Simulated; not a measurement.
# Pb2F2Cl2, r2SCAN: a self-consistent calculation at fixed positions

Program: an electronic-structure code (development build), plane waves with its own PAW datasets. The cell matches entry 9009176 of the Crystallography Open Database, at 1.039 times its volume per atom.

## Input

Lengths are in Å, energies in eV and positions fractional. Keys for the starting density, mixing and convergence are left out.

```yaml
crystal:
  lattice:
    - [4.159241, 0.0, 0.0]
    - [0.0, 4.159241, 0.0]
    - [0.0, 0.0, 7.323749]
  atoms:
    - { symbol: Pb, position: [0.0, 0.5, 0.2] }
    - { symbol: Pb, position: [0.5, 0.0, 0.8] }
    - { symbol: F, position: [0.0, 0.0, 0.0] }
    - { symbol: F, position: [0.5, 0.5, 0.0] }
    - { symbol: Cl, position: [0.0, 0.5, 0.65] }
    - { symbol: Cl, position: [0.5, 0.0, 0.35] }
kpoints:
  mp_grid: { grid: [4, 4, 3], shift: [0.5, 0.5, 0.0] }
magnetization:
  spin_polarized: false
scf:
  occupations: { method: fermi_dirac, width: 0.0575 }
  lower_state_search: "off"
hamiltonian:
  pseudopotentials: { kind: paw }
  xc: r2scan
basis:
  ecutwfc: 500
```

## Result

- Free energy: -27634.6406 eV per cell, -4605.7734 eV per atom (its zero depends on the PAW datasets)
- Energy extrapolated to zero smearing: -27634.6406 eV per cell
- Valence electrons: 56
- k-points at the start of the run: 6
- Spin: not polarised

Electrons near each atom are the smooth valence density's integral over a sphere (radii in Å: Pb 1.40, F 0.96, Cl 1.28). The spheres may overlap, only waves up to 11 Å⁻¹ are summed, and the values aren't ionic charges.

| Atom | Electrons |
|---|---|
| Pb 1 | 11.69 |
| Pb 2 | 11.69 |
| F 3 | 6.71 |
| F 4 | 6.71 |
| Cl 5 | 6.20 |
| Cl 6 | 6.20 |

Long-wave Fourier components of the smooth valence density, as its integral over the cell times exp(-iG·r), in electrons:

| h k l | d, Å | Re | Im |
|---|---|---|---|
| 0 0 1 | 7.324 | 13.6 | 0.00 |
| 0 0 2 | 3.662 | -5.04 | 0.00 |
| 0 1 1 | 3.617 | 0.00 | 9.43 |
| 0 1 -1 | 3.617 | 0.00 | -9.43 |
| 1 0 1 | 3.617 | 0.00 | -9.43 |
| 1 0 -1 | 3.617 | 0.00 | 9.43 |
| 1 1 0 | 2.941 | -10.5 | 0.00 |
| 1 -1 0 | 2.941 | -10.5 | 0.00 |
| 0 1 2 | 2.748 | 0.00 | 13.8 |
| 0 1 -2 | 2.748 | 0.00 | -13.8 |
| 1 0 2 | 2.748 | 0.00 | -13.8 |
| 1 0 -2 | 2.748 | 0.00 | 13.8 |
| 1 1 1 | 2.729 | 9.86 | 0.00 |
| 1 1 -1 | 2.729 | 9.86 | 0.00 |

This state isn't known to be the ground state.
